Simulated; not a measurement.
# Rb3F6Tl, a composed functional: a self-consistent calculation at fixed positions

Program: an electronic-structure code (development build), plane waves with its own PAW datasets. The cell is strained, with displaced atoms. It was generated, and needn't be a real material.

## Input

Lengths are in Å, energies in eV and positions fractional. Keys for the starting density, mixing and convergence are left out.

```yaml
crystal:
  lattice:
    - [-0.019903, 6.614382, 0.112067]
    - [6.609451, -0.019903, -0.080432]
    - [3.352851, 3.216322, -4.846821]
  atoms:
    - { symbol: Rb, position: [0.491738, 0.483589, 0.015557] }
    - { symbol: F, position: [0.209791, 0.190754, 0.626129] }
    - { symbol: F, position: [0.787904, 0.810812, 0.411883] }
    - { symbol: Rb, position: [0.760773, 0.242708, 0.484828] }
    - { symbol: Rb, position: [0.203005, 0.755183, 0.518336] }
    - { symbol: F, position: [0.954526, 0.260496, 0.026328] }
    - { symbol: F, position: [0.263553, 0.98774, 0.032667] }
    - { symbol: F, position: [0.01141, 0.710369, 0.967341] }
    - { symbol: F, position: [0.742914, 0.014533, 0.999273] }
    - { symbol: Tl, position: [0.003217, 0.031436, 0.96867] }
kpoints:
  mp_grid: { grid: [3, 4, 4], shift: [0.0, 0.0, 0.5] }
magnetization:
  spin_polarized: false
scf:
  occupations: { method: fermi_dirac, width: 0.0157 }
  lower_state_search: "off"
hamiltonian:
  pseudopotentials: { kind: paw }
  xc: { exchange: { slater: 0.46, b88: 0.54 }, correlation: lyp }
basis:
  ecutwfc: 420
```

## Result

- Free energy: -25691.9050 eV per cell, -2569.1905 eV per atom (its zero depends on the PAW datasets)
- Energy extrapolated to zero smearing: -25691.9050 eV per cell
- Valence electrons: 82
- k-points at the start of the run: 24
- Spin: not polarised

Electrons near each atom are the smooth valence density's integral over a sphere (radii in Å: Rb 1.40, F 0.96, Tl 1.40). The spheres may overlap, only waves up to 11 Å⁻¹ are summed, and the values aren't ionic charges.

| Atom | Electrons |
|---|---|
| Rb 1 | 7.40 |
| F 2 | 6.95 |
| F 3 | 6.68 |
| Rb 4 | 7.44 |
| Rb 5 | 7.47 |
| F 6 | 6.92 |
| F 7 | 6.75 |
| F 8 | 6.70 |
| F 9 | 7.03 |
| Tl 10 | 14.24 |

Long-wave Fourier components of the smooth valence density, as its integral over the cell times exp(-iG·r), in electrons:

| h k l | d, Å | Re | Im |
|---|---|---|---|
| 1 0 0 | 5.554 | 21.5 | 1.20 |
| 0 1 1 | 5.527 | 14.2 | -2.51 |
| 0 1 0 | 5.405 | 20.0 | -2.78 |
| 1 0 1 | 5.383 | 18.8 | 3.20 |
| 0 0 1 | 4.859 | 18.8 | 1.51 |
| 1 -1 0 | 4.686 | 10.0 | 0.04 |
| 1 1 1 | 4.661 | 12.9 | -3.05 |
| 1 -1 -1 | 3.444 | 5.23 | -0.23 |
| 1 1 0 | 3.375 | 12.4 | 0.30 |
| 1 1 2 | 3.353 | 6.93 | 3.69 |
| 1 -1 1 | 3.307 | 8.08 | 4.00 |
| 2 0 1 | 3.306 | 32.5 | 6.18 |
| 0 2 1 | 3.304 | 34.4 | -5.79 |
| 1 0 -1 | 2.948 | 2.37 | -2.54 |

This state isn't known to be the ground state.
